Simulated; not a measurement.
# Cl2F2Eu2, HSE06: a self-consistent calculation at fixed positions

Program: an electronic-structure code (development build), plane waves with its own PAW datasets. The cell is a known structure type with other elements put in, at an estimated volume. It was generated, and needn't be a real material.

## Input

Lengths are in Å, energies in eV and positions fractional. Keys for the starting density, mixing and convergence are left out.

```yaml
crystal:
  lattice:
    - [4.168979, 0.0, 0.0]
    - [0.0, 4.168979, 0.0]
    - [0.0, 0.0, 7.066419]
  atoms:
    - { symbol: Cl, position: [0.0, 0.5, 0.635] }
    - { symbol: Cl, position: [0.5, 0.0, 0.365] }
    - { symbol: F, position: [0.0, 0.0, 0.0] }
    - { symbol: F, position: [0.5, 0.5, 0.0] }
    - { symbol: Eu, position: [0.0, 0.5, 0.18], spin: 7.0 }
    - { symbol: Eu, position: [0.5, 0.0, 0.82], spin: -7.0 }
kpoints:
  mp_grid: { grid: [4, 4, 3], shift: [0, 0, 0] }
magnetization:
  spin_polarized: true
scf:
  occupations: { method: fermi_dirac }
hamiltonian:
  pseudopotentials: { kind: paw }
  xc: hse06
basis:
  ecutwfc: 420
```

## Result

- Free energy: -21327.9591 eV per cell, -3554.6598 eV per atom (its zero depends on the PAW datasets)
- Energy extrapolated to zero smearing: -21327.9591 eV per cell
- Valence electrons: 62
- k-points at the start of the run: 12
- Spin: collinear
- Total spin moment of the cell: about 0.0 μB

Electrons near each atom are the smooth valence density's integral over a sphere (radii in Å: Cl 1.28, F 0.96, Eu 1.40). The spheres may overlap, only waves up to 11 Å⁻¹ are summed, and the values aren't ionic charges. The spin moments are the program's own, from other spheres that don't overlap.

| Atom | Electrons | Spin moment, μB |
|---|---|---|
| Cl 1 | 6.25 | 0.01 |
| Cl 2 | 6.25 | -0.01 |
| F 3 | 6.78 | 0.00 |
| F 4 | 6.78 | 0.00 |
| Eu 5 | 14.83 | 6.77 |
| Eu 6 | 14.83 | -6.77 |

Long-wave Fourier components of the smooth valence density, as its integral over the cell times exp(-iG·r), in electrons:

| h k l | d, Å | Re | Im |
|---|---|---|---|
| 0 0 1 | 7.066 | 17.9 | 0.00 |
| 0 1 1 | 3.591 | 0.00 | 13.7 |
| 0 1 -1 | 3.591 | 0.00 | -13.7 |
| 1 0 1 | 3.591 | 0.00 | -13.7 |
| 1 0 -1 | 3.591 | 0.00 | 13.7 |
| 0 0 2 | 3.533 | -3.40 | 0.00 |
| 1 1 0 | 2.948 | -15.4 | 0.00 |
| 1 -1 0 | 2.948 | -15.4 | 0.00 |
| 1 1 1 | 2.721 | 6.79 | 0.00 |
| 1 1 -1 | 2.721 | 6.79 | 0.00 |
| 1 -1 1 | 2.721 | 6.79 | 0.00 |
| 1 -1 -1 | 2.721 | 6.79 | 0.00 |
| 0 1 2 | 2.695 | 0.00 | 19.7 |
| 0 1 -2 | 2.695 | 0.00 | -19.7 |

This state isn't known to be the ground state.
